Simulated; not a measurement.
# NC2Se2H5, r2SCAN: a self-consistent calculation at fixed positions

Program: an electronic-structure code (development build), plane waves with its own PAW datasets. The cell is a known structure type with other elements put in, at an estimated volume, with no exact symmetry. It was generated, and needn't be a real material.

## Input

Lengths are in Å, energies in eV and positions fractional. Keys for the starting density, mixing and convergence are left out.

```yaml
crystal:
  lattice:
    - [0.797564, 3.474458, 2.853412]
    - [2.510992, -3.635116, 2.853412]
    - [3.370518, 3.635116, -2.853412]
  atoms:
    - { symbol: "N", position: [0.46058, 0.03012, 0.93218] }
    - { symbol: C, position: [0.879, 0.76, 0.415] }
    - { symbol: C, position: [0.605, 0.716, 0.679] }
    - { symbol: Se, position: [0.898, 0.547, 0.149] }
    - { symbol: Se, position: [0.06, 0.011, 0.485] }
    - { symbol: H, position: [0.389, 0.574, 0.591] }
    - { symbol: H, position: [0.727, 0.585, 0.768] }
    - { symbol: H, position: [0.336, 0.994, 0.132] }
    - { symbol: H, position: [0.2783, 0.1207, 0.867] }
    - { symbol: H, position: [0.667, 0.193, 0.974] }
kpoints:
  mp_grid: { grid: [4, 4, 4], shift: [0.0, 0.5, 0.5] }
magnetization:
  spin_polarized: false
scf:
  occupations: { method: gaussian, width: 0.0229 }
  lower_state_search: "off"
hamiltonian:
  pseudopotentials: { kind: paw }
  xc: r2scan
basis:
  ecutwfc: 500
```

## Result

- Free energy: -11913.9774 eV per cell, -1191.3977 eV per atom (its zero depends on the PAW datasets)
- Energy extrapolated to zero smearing: -11913.9774 eV per cell
- Valence electrons: 50
- k-points at the start of the run: 32
- Spin: not polarised

Electrons near each atom are the smooth valence density's integral over a sphere (radii in Å: N 1.02, C 1.06, Se 1.40, H 0.66). The spheres may overlap, only waves up to 11 Å⁻¹ are summed, and the values aren't ionic charges.

| Atom | Electrons |
|---|---|
| N 1 | 5.05 |
| C 2 | 5.88 |
| C 3 | 3.85 |
| Se 4 | 16.25 |
| Se 5 | 16.23 |
| H 6 | 0.70 |
| H 7 | 0.69 |
| H 8 | 0.69 |
| H 9 | 0.67 |
| H 10 | 0.69 |

Long-wave Fourier components of the smooth valence density, as its integral over the cell times exp(-iG·r), in electrons:

| h k l | d, Å | Re | Im |
|---|---|---|---|
| 0 0 1 | 4.995 | -4.50 | -7.92 |
| 0 1 0 | 4.751 | 4.38 | 8.00 |
| 0 1 -1 | 4.512 | -17.4 | -11.5 |
| 1 0 0 | 4.390 | 17.0 | 5.53 |
| 1 0 1 | 3.818 | -5.10 | -8.13 |
| 1 -1 1 | 3.553 | -32.0 | 0.98 |
| 1 1 0 | 3.251 | -6.51 | -10.3 |
| 1 -1 0 | 3.198 | 4.66 | -15.3 |
| 1 0 -1 | 2.944 | -12.9 | 17.0 |
| 0 1 1 | 2.891 | -10.7 | 5.33 |
| 1 1 -1 | 2.853 | -17.0 | -4.29 |
| 0 1 -2 | 2.731 | 11.9 | -17.0 |
| 1 -1 2 | 2.665 | 4.98 | 3.63 |
| 1 1 1 | 2.612 | -16.8 | 6.86 |

This state isn't known to be the ground state.
